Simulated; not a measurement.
# Si2Cu2Er2, a composed functional: a self-consistent calculation at fixed positions

Program: an electronic-structure code (development build), plane waves with its own PAW datasets. The cell is strained, with displaced atoms. It was generated, and needn't be a real material.

## Input

Lengths are in Å, energies in eV and positions fractional. Keys for the starting density, mixing and convergence are left out.

```yaml
crystal:
  lattice:
    - [4.134576, 0.002151, -0.002486]
    - [-2.065426, 3.580606, 0.003679]
    - [-0.004394, 0.004972, 7.303644]
  atoms:
    - { symbol: Si, position: [0.374895, 0.6496, 0.706032] }
    - { symbol: Si, position: [0.738943, 0.341195, 0.223256] }
    - { symbol: Cu, position: [0.379013, 0.713303, 0.222943] }
    - { symbol: Cu, position: [0.608864, 0.261207, 0.757991] }
    - { symbol: Er, position: [0.972152, 0.030793, 0.992969] }
    - { symbol: Er, position: [0.071715, 0.016352, 0.50186] }
kpoints:
  mp_grid: { grid: [5, 5, 3], shift: [0.5, 0.5, 0.5] }
magnetization:
  spin_polarized: false
scf:
  occupations: { method: fermi_dirac }
  lower_state_search: "off"
hamiltonian:
  pseudopotentials: { kind: paw }
  xc:
    exchange: { pbe: { weight: 1.0, kappa: 0.615, mu: 0.1051 } }
    correlation: pbe
basis:
  ecutwfc: 420
```

## Result

- Free energy: -38246.1808 eV per cell, -6374.3635 eV per atom (its zero depends on the PAW datasets)
- Energy extrapolated to zero smearing: -38245.6244 eV per cell
- Valence electrons: 90
- k-points at the start of the run: 38
- Spin: not polarised

Electrons near each atom are the smooth valence density's integral over a sphere (radii in Å: Si 1.40, Cu 1.40, Er 1.40). The spheres may overlap, only waves up to 11 Å⁻¹ are summed, and the values aren't ionic charges.

| Atom | Electrons |
|---|---|
| Si 1 | 3.54 |
| Si 2 | 3.52 |
| Cu 3 | 18.83 |
| Cu 4 | 18.88 |
| Er 5 | 20.12 |
| Er 6 | 20.10 |

Long-wave Fourier components of the smooth valence density, as its integral over the cell times exp(-iG·r), in electrons:

| h k l | d, Å | Re | Im |
|---|---|---|---|
| 0 0 1 | 7.304 | 3.60 | 1.29 |
| 0 0 2 | 3.652 | -1.07 | -4.18 |
| 1 0 0 | 3.583 | 5.63 | -4.63 |
| 0 1 0 | 3.582 | 25.3 | -5.21 |
| 1 -1 0 | 3.579 | 11.7 | 1.72 |
| 0 1 1 | 3.217 | 26.7 | 2.99 |
| 1 0 -1 | 3.217 | 16.6 | 9.40 |
| 1 -1 -1 | 3.216 | -24.8 | 11.2 |
| 1 0 1 | 3.216 | -18.3 | 7.56 |
| 0 1 -1 | 3.214 | -28.1 | -3.24 |
| 1 -1 1 | 3.212 | 20.8 | 12.2 |
| 0 1 2 | 2.559 | 35.7 | -0.69 |
| 1 -1 -2 | 2.558 | 34.1 | -2.46 |
| 1 0 -2 | 2.558 | 48.4 | -6.54 |

This state isn't known to be the ground state.
